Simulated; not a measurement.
# MoBr6Rb2, a composed functional: a self-consistent calculation at fixed positions

Program: an electronic-structure code (development build), plane waves with its own PAW datasets. The cell is a known structure type with other elements put in, at an estimated volume. It was generated, and needn't be a real material.

## Input

Lengths are in Å, energies in eV and positions fractional. Keys for the starting density, mixing and convergence are left out.

```yaml
crystal:
  lattice:
    - [0.0, 5.274976, 5.274976]
    - [5.274976, 0.0, 5.274976]
    - [5.274976, 5.274976, 0.0]
  atoms:
    - { symbol: Mo, position: [0.0, 0.0, 0.0] }
    - { symbol: Br, position: [0.765, 0.235, 0.235] }
    - { symbol: Br, position: [0.235, 0.765, 0.235] }
    - { symbol: Br, position: [0.235, 0.765, 0.765] }
    - { symbol: Br, position: [0.765, 0.235, 0.765] }
    - { symbol: Br, position: [0.235, 0.235, 0.765] }
    - { symbol: Br, position: [0.765, 0.765, 0.235] }
    - { symbol: Rb, position: [0.25, 0.25, 0.25] }
    - { symbol: Rb, position: [0.75, 0.75, 0.75] }
kpoints:
  mp_grid: { grid: [3, 3, 3], shift: [0.0, 0.0, 0.0] }
magnetization:
  spin_polarized: false
scf:
  occupations: { method: fermi_dirac }
  lower_state_search: "off"
hamiltonian:
  pseudopotentials: { kind: paw }
  xc:
    exchange: { pbe: { weight: 1.0, kappa: 1.109, mu: 0.1421 } }
    correlation: pbe
basis:
  ecutwfc: 420
```

## Result

- Free energy: -27813.0442 eV per cell, -3090.3382 eV per atom (its zero depends on the PAW datasets)
- Energy extrapolated to zero smearing: -27812.9009 eV per cell
- Valence electrons: 74
- k-points at the start of the run: 4
- Spin: not polarised

Electrons near each atom are the smooth valence density's integral over a sphere (radii in Å: Mo 1.40, Br 1.40, Rb 1.40). The spheres may overlap, only waves up to 11 Å⁻¹ are summed, and the values aren't ionic charges.

| Atom | Electrons |
|---|---|
| Mo 1 | 12.67 |
| Br 2 | 6.13 |
| Br 3 | 6.13 |
| Br 4 | 6.13 |
| Br 5 | 6.13 |
| Br 6 | 6.13 |
| Br 7 | 6.13 |
| Rb 8 | 7.44 |
| Rb 9 | 7.44 |

Long-wave Fourier components of the smooth valence density, as its integral over the cell times exp(-iG·r), in electrons:

| h k l | d, Å | Re | Im |
|---|---|---|---|
| 0 0 1 | 6.091 | 15.0 | 0.00 |
| 0 1 0 | 6.091 | 15.0 | 0.00 |
| 1 0 0 | 6.091 | 15.0 | 0.00 |
| 1 1 1 | 6.091 | 15.0 | 0.00 |
| 0 1 1 | 5.275 | 8.65 | 0.00 |
| 1 0 1 | 5.275 | 8.65 | 0.00 |
| 1 1 0 | 5.275 | 8.65 | 0.00 |
| 1 2 1 | 3.730 | 12.0 | 0.00 |
| 2 1 1 | 3.730 | 12.0 | 0.00 |
| 0 1 -1 | 3.730 | 12.0 | 0.00 |
| 1 0 -1 | 3.730 | 12.0 | 0.00 |
| 1 1 2 | 3.730 | 12.0 | 0.00 |
| 1 -1 0 | 3.730 | 12.0 | 0.00 |
| 0 1 2 | 3.181 | 7.47 | 0.00 |

This state isn't known to be the ground state.
